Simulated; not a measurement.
# Br2Yb2O2, PBE0: a self-consistent calculation at fixed positions

Program: an electronic-structure code (development build), plane waves with its own PAW datasets. The cell is strained, with displaced atoms. It was generated, and needn't be a real material.

## Input

Lengths are in Å, energies in eV and positions fractional. Keys for the starting density, mixing and convergence are left out.

```yaml
crystal:
  lattice:
    - [3.731044, -0.013025, -0.036224]
    - [-0.013025, 3.718486, -0.020379]
    - [-0.079527, -0.044741, 8.373954]
  atoms:
    - { symbol: Br, position: [0.979374, 0.491, 0.671524] }
    - { symbol: Br, position: [0.487145, 0.982461, 0.331862] }
    - { symbol: Yb, position: [0.018296, 0.459114, 0.139531] }
    - { symbol: Yb, position: [0.505216, 0.011504, 0.87015] }
    - { symbol: O, position: [0.028291, 0.00206, 0.006404] }
    - { symbol: O, position: [0.490977, 0.475532, 0.009158] }
kpoints:
  mp_grid: { grid: [3, 3, 1], shift: [0, 0, 0] }
magnetization:
  spin_polarized: false
scf:
  occupations: { method: fermi_dirac, width: 0.1266 }
hamiltonian:
  pseudopotentials: { kind: paw }
  xc: pbe0
basis:
  ecutwfc: 420
```

## Result

The hybrid ran on the mesh above. Its free energy and density were then corrected to a 5×5×2 mesh, by adding the change that a PBE run showed between the two meshes.

- Free energy: -34295.1181 eV per cell, -5715.8530 eV per atom (its zero depends on the PAW datasets)
- Valence electrons: 74
- k-points at the start of the run: 5
- Spin: not polarised

Electrons near each atom are the smooth valence density's integral over a sphere (radii in Å: Br 1.40, Yb 1.40, O 0.95). The spheres may overlap, only waves up to 11 Å⁻¹ are summed, and the values aren't ionic charges.

| Atom | Electrons |
|---|---|
| Br 1 | 6.14 |
| Br 2 | 6.15 |
| Yb 3 | 22.26 |
| Yb 4 | 22.18 |
| O 5 | 5.82 |
| O 6 | 5.82 |

Long-wave Fourier components of the smooth valence density, as the integral over the cell of the density times exp(-iG·r), in electrons:

| h k l | d, Å | Re | Im |
|---|---|---|---|
| 0 0 1 | 8.372 | 35.3 | -1.41 |
| 0 0 2 | 4.186 | 1.20 | -0.66 |
| 1 0 0 | 3.731 | -0.21 | -2.49 |
| 0 1 0 | 3.718 | 0.60 | -6.58 |
| 1 0 -1 | 3.432 | 1.85 | 17.6 |
| 0 1 -1 | 3.412 | 3.15 | -24.1 |
| 0 1 1 | 3.385 | -0.88 | 14.8 |
| 1 0 1 | 3.383 | -3.53 | -21.8 |
| 1 0 -2 | 2.812 | -0.09 | 34.3 |
| 0 1 -2 | 2.795 | 5.18 | -34.8 |
| 0 0 3 | 2.791 | -12.3 | 0.94 |
| 0 1 2 | 2.765 | -1.24 | 34.5 |
| 1 0 2 | 2.759 | -3.90 | -35.3 |
| 1 -1 0 | 2.643 | -25.1 | 3.69 |

A later search on this cell and these settings reached a state 10 meV per atom lower, so the state above isn't the ground state.
